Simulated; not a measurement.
# H4Fe4O12, PBE +U: a self-consistent calculation at fixed positions

Program: an electronic-structure code (development build), plane waves with its own PAW datasets. The cell is a known structure type with other elements put in, at an estimated volume. It was generated, and needn't be a real material.

## Input

Lengths are in Å, energies in eV and positions fractional. Keys for the starting density, mixing and convergence are left out.

```yaml
crystal:
  lattice:
    - [5.89069301, 0.0, 0.0]
    - [-1.47267325, 2.5507472, 0.0]
    - [0.0, 0.0, 10.7783557]
  atoms:
    - { symbol: H, position: [0.0, 0.0, 0.0] }
    - { symbol: H, position: [0.5, 0.0, 0.0] }
    - { symbol: H, position: [0.0, 0.0, 0.5] }
    - { symbol: H, position: [0.5, 0.0, 0.5] }
    - { symbol: Fe, position: [0.333335, 0.33333, 0.25] }
    - { symbol: Fe, position: [0.833335, 0.33333, 0.25] }
    - { symbol: Fe, position: [0.166665, 0.66667, 0.75] }
    - { symbol: Fe, position: [0.666665, 0.66667, 0.75] }
    - { symbol: O, position: [0.333335, 0.33333, 0.085] }
    - { symbol: O, position: [0.833335, 0.33333, 0.085] }
    - { symbol: O, position: [0.166665, 0.66667, 0.585] }
    - { symbol: O, position: [0.666665, 0.66667, 0.585] }
    - { symbol: O, position: [0.333335, 0.33333, 0.415] }
    - { symbol: O, position: [0.833335, 0.33333, 0.415] }
    - { symbol: O, position: [0.166665, 0.66667, 0.915] }
    - { symbol: O, position: [0.666665, 0.66667, 0.915] }
    - { symbol: O, position: [0.0, 0.0, 0.25] }
    - { symbol: O, position: [0.5, 0.0, 0.25] }
    - { symbol: O, position: [0.0, 0.0, 0.75] }
    - { symbol: O, position: [0.5, 0.0, 0.75] }
kpoints:
  mp_grid: { grid: [4, 7, 2], shift: [0.0, 0.5, 0.5] }
magnetization:
  spin_polarized: true
scf:
  occupations: { method: fermi_dirac }
hamiltonian:
  pseudopotentials: { kind: paw }
  xc: pbe
  hubbard: { projectors: atomic, sites: [{ species: Fe, l: d, u_eff: 5.16 }] }
basis:
  ecutwfc: 420
```

## Result

- Free energy: -24745.7529 eV per cell, -1237.2876 eV per atom (its zero depends on the PAW datasets)
- Energy extrapolated to zero smearing: -24745.5377 eV per cell
- Valence electrons: 140
- k-points at the start of the run: 28 (the crystal's symmetry wasn't imposed)
- Spin: collinear
- Total spin moment of the cell: about 0.0 μB

Electrons near each atom are the smooth valence density's integral over a sphere (radii in Å: H 0.66, Fe 1.40, O 0.95). The spheres may overlap, only waves up to 11 Å⁻¹ are summed, and the values aren't ionic charges. The spin moments are the program's own, from other spheres that don't overlap.

| Atom | Electrons | Spin moment, μB |
|---|---|---|
| H 1 | 0.32 | 0.00 |
| H 2 | 0.32 | 0.00 |
| H 3 | 0.32 | 0.00 |
| H 4 | 0.32 | 0.00 |
| Fe 5 | 18.63 | 2.55 |
| Fe 6 | 18.63 | -2.55 |
| Fe 7 | 18.63 | 2.55 |
| Fe 8 | 18.63 | -2.55 |
| O 9 | 5.47 | -0.20 |
| O 10 | 5.47 | 0.20 |
| O 11 | 5.47 | -0.20 |
| O 12 | 5.47 | 0.20 |
| O 13 | 5.47 | -0.20 |
| O 14 | 5.47 | 0.20 |
| O 15 | 5.47 | -0.20 |
| O 16 | 5.47 | 0.20 |
| O 17 | 6.03 | -0.03 |
| O 18 | 6.03 | 0.03 |
| O 19 | 6.03 | 0.03 |
| O 20 | 6.03 | -0.03 |

Long-wave Fourier components of the smooth valence density, as its integral over the cell times exp(-iG·r), in electrons:

| h k l | d, Å | Re | Im |
|---|---|---|---|
| 0 0 2 | 5.389 | -53.4 | 0.00 |
| 0 0 4 | 2.695 | 42.4 | 0.00 |
| 0 1 0 | 2.551 | -18.4 | 0.00 |
| 2 0 0 | 2.551 | -18.4 | 0.00 |
| 2 -1 0 | 2.551 | -18.4 | 0.00 |
| 0 1 1 | 2.482 | -48.1 | 0.00 |
| 0 1 -1 | 2.482 | 48.1 | 0.00 |
| 2 0 1 | 2.482 | 48.0 | 0.00 |
| 2 0 -1 | 2.482 | -48.0 | 0.00 |
| 2 -1 1 | 2.482 | -48.1 | 0.00 |
| 2 -1 -1 | 2.482 | 48.1 | 0.00 |
| 0 1 2 | 2.305 | -1.21 | 0.00 |
| 0 1 -2 | 2.305 | -1.21 | 0.00 |
| 2 0 2 | 2.305 | -1.15 | 0.00 |

This state isn't known to be the ground state.
